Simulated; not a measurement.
# I2Sb2Se4MnNi, PBE: a self-consistent calculation at fixed positions

Program: an electronic-structure code (development build), plane waves with its own PAW datasets. The cell is a crystal's, with a point defect. It was generated, and needn't be a real material.

## Input

Lengths are in Å, energies in eV and positions fractional. Keys for the starting density, mixing and convergence are left out.

```yaml
crystal:
  lattice:
    - [0.062978, 3.915464, -0.032342]
    - [6.536043, -1.853814, -0.122676]
    - [0.431509, 0.084451, -9.922598]
  atoms:
    - { symbol: I, position: [0.369937, 0.728671, 0.918408] }
    - { symbol: I, position: [0.634625, 0.26824, 0.077648] }
    - { symbol: Sb, position: [0.289677, 0.585101, 0.310985] }
    - { symbol: Sb, position: [0.704256, 0.411603, 0.685963] }
    - { symbol: Se, position: [0.084439, 0.15281, 0.740524] }
    - { symbol: Se, position: [0.926795, 0.84968, 0.258873] }
    - { symbol: Se, position: [0.351313, 0.719063, 0.55501] }
    - { symbol: Se, position: [0.639638, 0.28024, 0.446689] }
    - { symbol: Mn, position: [0.002248, 0.996455, 0.499801] }
    - { symbol: Ni, position: [0.997397, 0.999945, 0.999565] }
kpoints:
  mp_grid: { grid: [5, 3, 2], shift: [0.5, 0.0, 0.5] }
magnetization:
  spin_polarized: false
scf:
  occupations: { method: fermi_dirac }
  lower_state_search: "off"
hamiltonian:
  pseudopotentials: { kind: paw }
  xc: pbe
basis:
  ecutwfc: 420
```

## Result

- Free energy: -59609.7930 eV per cell, -5960.9793 eV per atom (its zero depends on the PAW datasets)
- Energy extrapolated to zero smearing: -59609.5793 eV per cell
- Valence electrons: 161
- k-points at the start of the run: 15
- Spin: not polarised

Electrons near each atom are the smooth valence density's integral over a sphere (radii in Å: I 1.40, Sb 1.40, Se 1.40, Mn 1.40, Ni 1.38). The spheres may overlap, only waves up to 11 Å⁻¹ are summed, and the values aren't ionic charges.

| Atom | Electrons |
|---|---|
| I 1 | 15.05 |
| I 2 | 15.06 |
| Sb 3 | 13.02 |
| Sb 4 | 13.05 |
| Se 5 | 15.03 |
| Se 6 | 15.02 |
| Se 7 | 15.00 |
| Se 8 | 15.01 |
| Mn 9 | 14.11 |
| Ni 10 | 17.21 |

Long-wave Fourier components of the smooth valence density, as its integral over the cell times exp(-iG·r), in electrons:

| h k l | d, Å | Re | Im |
|---|---|---|---|
| 0 0 1 | 9.910 | -10.1 | 0.43 |
| 0 1 0 | 6.553 | 15.8 | -0.09 |
| 0 1 1 | 5.635 | 24.2 | -0.35 |
| 0 1 -1 | 5.311 | 0.42 | -0.01 |
| 0 0 2 | 4.955 | 21.1 | -0.16 |
| 0 1 2 | 4.080 | 4.74 | -0.28 |
| 0 1 -2 | 3.836 | 34.6 | -0.41 |
| 1 0 0 | 3.782 | 11.4 | -0.99 |
| 1 -1 0 | 3.719 | 11.4 | -0.89 |
| 1 0 1 | 3.574 | 12.3 | 0.12 |
| 1 0 -1 | 3.495 | -3.66 | 1.85 |
| 1 -1 -1 | 3.486 | 12.9 | 1.19 |
| 1 -1 1 | 3.477 | -1.53 | 1.76 |
| 0 0 3 | 3.304 | 14.2 | 0.84 |

This state isn't known to be the ground state.
